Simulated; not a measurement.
# Ge, a composed functional: a self-consistent calculation at fixed positions

Program: an electronic-structure code (development build), plane waves with its own PAW datasets. The system is an isolated atom, molecule or cluster in a periodic box.

## Input

Lengths are in Å, energies in eV and positions fractional. Keys for the starting density, mixing and convergence are left out.

```yaml
crystal:
  lattice:
    - [8.668052, 0.0, 0.0]
    - [0.0, 8.315507, 0.0]
    - [0.0, 0.0, 10.308559]
  atoms:
    - { symbol: Ge, position: [0.682577, 0.20457, 0.676756] }
kpoints:
  mp_grid: { grid: [1, 1, 1], shift: [0.0, 0.0, 0.0] }
magnetization:
  spin_polarized: false
scf:
  occupations: { method: fermi_dirac }
  lower_state_search: "off"
hamiltonian:
  pseudopotentials: { kind: paw }
  xc: { exchange: slater, correlation: vwn5 }
basis:
  ecutwfc: 420
```

## Result

- Free energy: -4211.2510 eV per cell, -4211.2510 eV per atom (its zero depends on the PAW datasets)
- Energy extrapolated to zero smearing: -4211.0601 eV per cell
- Valence electrons: 14
- k-points at the start of the run: 1
- Spin: not polarised

Electrons near each atom are the smooth valence density's integral over a sphere (radii in Å: Ge 1.40). The spheres may overlap, only waves up to 11 Å⁻¹ are summed, and the values aren't ionic charges.

| Atom | Electrons |
|---|---|
| Ge 1 | 12.33 |

Long-wave Fourier components of the smooth valence density, as its integral over the cell times exp(-iG·r), in electrons:

| h k l | d, Å | Re | Im |
|---|---|---|---|
| 0 0 1 | 10.309 | -5.95 | 12.0 |
| 1 0 0 | 8.668 | -5.41 | 12.0 |
| 0 1 0 | 8.316 | 3.69 | -12.6 |
| 1 0 1 | 6.634 | -8.02 | -9.77 |
| 1 0 -1 | 6.634 | 12.6 | -0.46 |
| 0 1 1 | 6.472 | 9.25 | 8.54 |
| 0 1 -1 | 6.472 | -12.4 | 2.19 |
| 1 1 0 | 6.001 | 9.41 | 8.08 |
| 1 -1 0 | 6.001 | -12.3 | -1.71 |
| 1 1 1 | 5.186 | -11.0 | 4.67 |
| 1 1 -1 | 5.186 | 2.95 | -11.6 |
| 1 -1 1 | 5.186 | 6.74 | -9.88 |
| 1 -1 -1 | 5.186 | 3.78 | 11.3 |
| 0 0 2 | 5.154 | -7.22 | -9.49 |

This state isn't known to be the ground state.
